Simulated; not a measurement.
# Cu8Nd4, PBE: a self-consistent calculation at fixed positions

Program: an electronic-structure code (development build), plane waves with its own PAW datasets. The cell is strained, with displaced atoms. It was generated, and needn't be a real material.

## Input

Lengths are in Å, energies in eV and positions fractional. Keys for the starting density, mixing and convergence are left out.

```yaml
crystal:
  lattice:
    - [-2.095135, 3.450921, 3.630798]
    - [6.336927, 3.508126, 3.607021]
    - [2.141014, 3.431827, -3.585588]
  atoms:
    - { symbol: Cu, position: [0.139462, 0.079998, 0.881505] }
    - { symbol: Cu, position: [0.614573, 0.581364, 0.871733] }
    - { symbol: Cu, position: [0.537398, 0.070451, 0.295302] }
    - { symbol: Cu, position: [0.047172, 0.568926, 0.281216] }
    - { symbol: Cu, position: [0.374427, 0.404104, 0.126727] }
    - { symbol: Cu, position: [0.868934, 0.915783, 0.109448] }
    - { symbol: Cu, position: [0.948913, 0.419406, 0.725368] }
    - { symbol: Cu, position: [0.46545, 0.902813, 0.703064] }
    - { symbol: Nd, position: [0.512282, 0.264588, 0.711068] }
    - { symbol: Nd, position: [0.006621, 0.772333, 0.709534] }
    - { symbol: Nd, position: [0.993742, 0.223408, 0.311299] }
    - { symbol: Nd, position: [0.459714, 0.723885, 0.308311] }
kpoints:
  mp_grid: { grid: [4, 3, 4], shift: [0.5, 0.5, 0.0] }
magnetization:
  spin_polarized: false
scf:
  occupations: { method: fermi_dirac }
  lower_state_search: "off"
hamiltonian:
  pseudopotentials: { kind: paw }
  xc: pbe
basis:
  ecutwfc: 420
```

## Result

- Free energy: -82321.0097 eV per cell, -6860.0841 eV per atom (its zero depends on the PAW datasets)
- Energy extrapolated to zero smearing: -82319.8769 eV per cell
- Valence electrons: 208
- k-points at the start of the run: 24
- Spin: not polarised

Electrons near each atom are the smooth valence density's integral over a sphere (radii in Å: Cu 1.40, Nd 1.40). The spheres may overlap, only waves up to 11 Å⁻¹ are summed, and the values aren't ionic charges.

| Atom | Electrons |
|---|---|
| Cu 1 | 18.74 |
| Cu 2 | 18.79 |
| Cu 3 | 18.77 |
| Cu 4 | 18.73 |
| Cu 5 | 18.77 |
| Cu 6 | 18.71 |
| Cu 7 | 18.71 |
| Cu 8 | 18.81 |
| Nd 9 | 11.60 |
| Nd 10 | 11.60 |
| Nd 11 | 11.61 |
| Nd 12 | 11.60 |

Long-wave Fourier components of the smooth valence density, as its integral over the cell times exp(-iG·r), in electrons:

| h k l | d, Å | Re | Im |
|---|---|---|---|
| 0 1 0 | 7.259 | 0.34 | 0.39 |
| 0 1 1 | 5.018 | -3.95 | -1.62 |
| 1 1 0 | 5.009 | -23.7 | -1.67 |
| 1 0 0 | 4.994 | -2.75 | -2.59 |
| 0 0 1 | 4.944 | 21.2 | 1.73 |
| 1 0 -1 | 4.184 | 7.91 | 0.91 |
| 1 -1 -1 | 3.648 | 29.5 | -5.65 |
| 0 2 0 | 3.629 | 32.9 | 4.12 |
| 0 2 1 | 3.617 | 2.27 | -2.25 |
| 1 1 -1 | 3.602 | -36.2 | 0.75 |
| 1 2 0 | 3.591 | -0.09 | 2.54 |
| 1 -1 0 | 3.573 | 0.81 | 1.96 |
| 0 1 -1 | 3.534 | 1.81 | -0.64 |
| 1 1 1 | 3.441 | 72.8 | 5.37 |

This state isn't known to be the ground state.
